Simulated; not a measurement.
# SBi2O2, PBE with spin-orbit coupling: a self-consistent calculation at fixed positions

Program: an electronic-structure code (development build), plane waves with its own PAW datasets. The cell is a known structure type with other elements put in, at an estimated volume. It was generated, and needn't be a real material.

## Input

Lengths are in Å, energies in eV and positions fractional. Keys for the starting density, mixing and convergence are left out.

```yaml
crystal:
  lattice:
    - [0.0, 3.798637, 0.0]
    - [3.798637, 0.0, 0.0]
    - [1.899319, 1.899319, -5.961547]
  atoms:
    - { symbol: S, position: [0.0, 0.0, 0.0] }
    - { symbol: Bi, position: [0.353, 0.353, 0.294] }
    - { symbol: Bi, position: [0.647, 0.647, 0.706] }
    - { symbol: O, position: [0.5, 0.0, 0.0] }
    - { symbol: O, position: [0.0, 0.5, 0.0] }
kpoints:
  mp_grid: { grid: [5, 5, 3], shift: [0.5, 0.5, 0.5] }
magnetization:
  noncollinear: true
  spin_orbit: true
scf:
  occupations: { method: fermi_dirac }
hamiltonian:
  pseudopotentials: { kind: paw_fr }
  xc: pbe
basis:
  ecutwfc: 420
```

## Result

- Free energy: -26907.8582 eV per cell, -5381.5716 eV per atom (its zero depends on the PAW datasets)
- Energy extrapolated to zero smearing: -26907.8331 eV per cell
- Valence electrons: 48
- k-points at the start of the run: 24
- Spin: spinor wavefunctions, with every site's spin moment under 0.01 μB

Electrons near each atom are the smooth valence density's integral over a sphere (radii in Å: S 1.32, Bi 1.40, O 0.95). The spheres may overlap, only waves up to 11 Å⁻¹ are summed, and the values aren't ionic charges.

| Atom | Electrons |
|---|---|
| S 1 | 5.79 |
| Bi 2 | 12.73 |
| Bi 3 | 12.73 |
| O 4 | 5.69 |
| O 5 | 5.69 |

Long-wave Fourier components of the smooth valence density, as the integral over the cell of the density times exp(-iG·r), in electrons:

| h k l | d, Å | Re | Im |
|---|---|---|---|
| 0 0 1 | 5.962 | 9.03 | 0.00 |
| 0 1 0 | 3.619 | -7.98 | 0.00 |
| 0 1 1 | 3.619 | -7.98 | 0.00 |
| 1 0 0 | 3.619 | -7.98 | 0.00 |
| 1 0 1 | 3.619 | -7.98 | 0.00 |
| 0 0 2 | 2.981 | -2.32 | 0.00 |
| 0 1 2 | 2.746 | 15.3 | 0.00 |
| 0 1 -1 | 2.746 | 15.3 | 0.00 |
| 1 0 2 | 2.746 | 15.3 | 0.00 |
| 1 0 -1 | 2.746 | 15.3 | 0.00 |
| 1 1 1 | 2.686 | 7.78 | 0.00 |
| 1 -1 0 | 2.686 | 7.79 | 0.00 |
| 1 1 0 | 2.449 | -9.23 | 0.00 |
| 1 1 2 | 2.449 | -9.23 | 0.00 |

This state isn't known to be the ground state.
